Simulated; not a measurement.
# Nb3Te6, r2SCAN: a self-consistent calculation at fixed positions

Program: an electronic-structure code (development build), plane waves with its own PAW datasets. The cell is a known structure type with other elements put in, at an estimated volume. It was generated, and needn't be a real material.

## Input

Lengths are in Å, energies in eV and positions fractional. Keys for the starting density, mixing and convergence are left out.

```yaml
crystal:
  lattice:
    - [2.902346, 5.027006, 0.0]
    - [-2.902346, 5.027006, 0.0]
    - [0.0, 0.0, 8.956413]
  atoms:
    - { symbol: Nb, position: [0.5, 0.5, 0.5] }
    - { symbol: Nb, position: [0.5, 0.0, 0.83333] }
    - { symbol: Nb, position: [0.0, 0.5, 0.16667] }
    - { symbol: Te, position: [0.167, 0.167, 0.5] }
    - { symbol: Te, position: [0.833, 0.334, 0.83333] }
    - { symbol: Te, position: [0.666, 0.167, 0.16667] }
    - { symbol: Te, position: [0.833, 0.833, 0.5] }
    - { symbol: Te, position: [0.167, 0.666, 0.83333] }
    - { symbol: Te, position: [0.334, 0.833, 0.16667] }
kpoints:
  mp_grid: { grid: [4, 4, 2], shift: [0.0, 0.0, 0.0] }
magnetization:
  spin_polarized: false
scf:
  occupations: { method: fermi_dirac }
  lower_state_search: "off"
hamiltonian:
  pseudopotentials: { kind: paw }
  xc: r2scan
basis:
  ecutwfc: 500
```

## Result

- Free energy: -55654.9778 eV per cell, -6183.8864 eV per atom (its zero depends on the PAW datasets)
- Energy extrapolated to zero smearing: -55654.8329 eV per cell
- Valence electrons: 135
- k-points at the start of the run: 8
- Spin: not polarised

Electrons near each atom are the smooth valence density's integral over a sphere (radii in Å: Nb 1.40, Te 1.40). The spheres may overlap, only waves up to 11 Å⁻¹ are summed, and the values aren't ionic charges.

| Atom | Electrons |
|---|---|
| Nb 1 | 10.80 |
| Nb 2 | 10.80 |
| Nb 3 | 10.80 |
| Te 4 | 13.97 |
| Te 5 | 13.97 |
| Te 6 | 13.97 |
| Te 7 | 13.97 |
| Te 8 | 13.97 |
| Te 9 | 13.97 |

Long-wave Fourier components of the smooth valence density, as its integral over the cell times exp(-iG·r), in electrons:

| h k l | d, Å | Re | Im |
|---|---|---|---|
| 0 1 0 | 5.027 | 2.79 | 0.00 |
| 1 0 0 | 5.027 | 2.79 | 0.00 |
| 1 1 0 | 5.027 | 2.79 | 0.00 |
| 0 1 1 | 4.384 | -2.97 | -5.14 |
| 0 1 -1 | 4.384 | -2.97 | 5.14 |
| 1 0 1 | 4.384 | -2.97 | 5.14 |
| 1 0 -1 | 4.384 | -2.97 | -5.14 |
| 1 1 1 | 4.384 | 5.94 | 0.00 |
| 1 1 -1 | 4.384 | 5.94 | 0.00 |
| 0 1 2 | 3.344 | 2.80 | -4.85 |
| 0 1 -2 | 3.344 | 2.80 | 4.85 |
| 1 0 2 | 3.344 | 2.80 | 4.85 |
| 1 0 -2 | 3.344 | 2.80 | -4.85 |
| 1 1 2 | 3.344 | -5.60 | 0.00 |

This state isn't known to be the ground state.
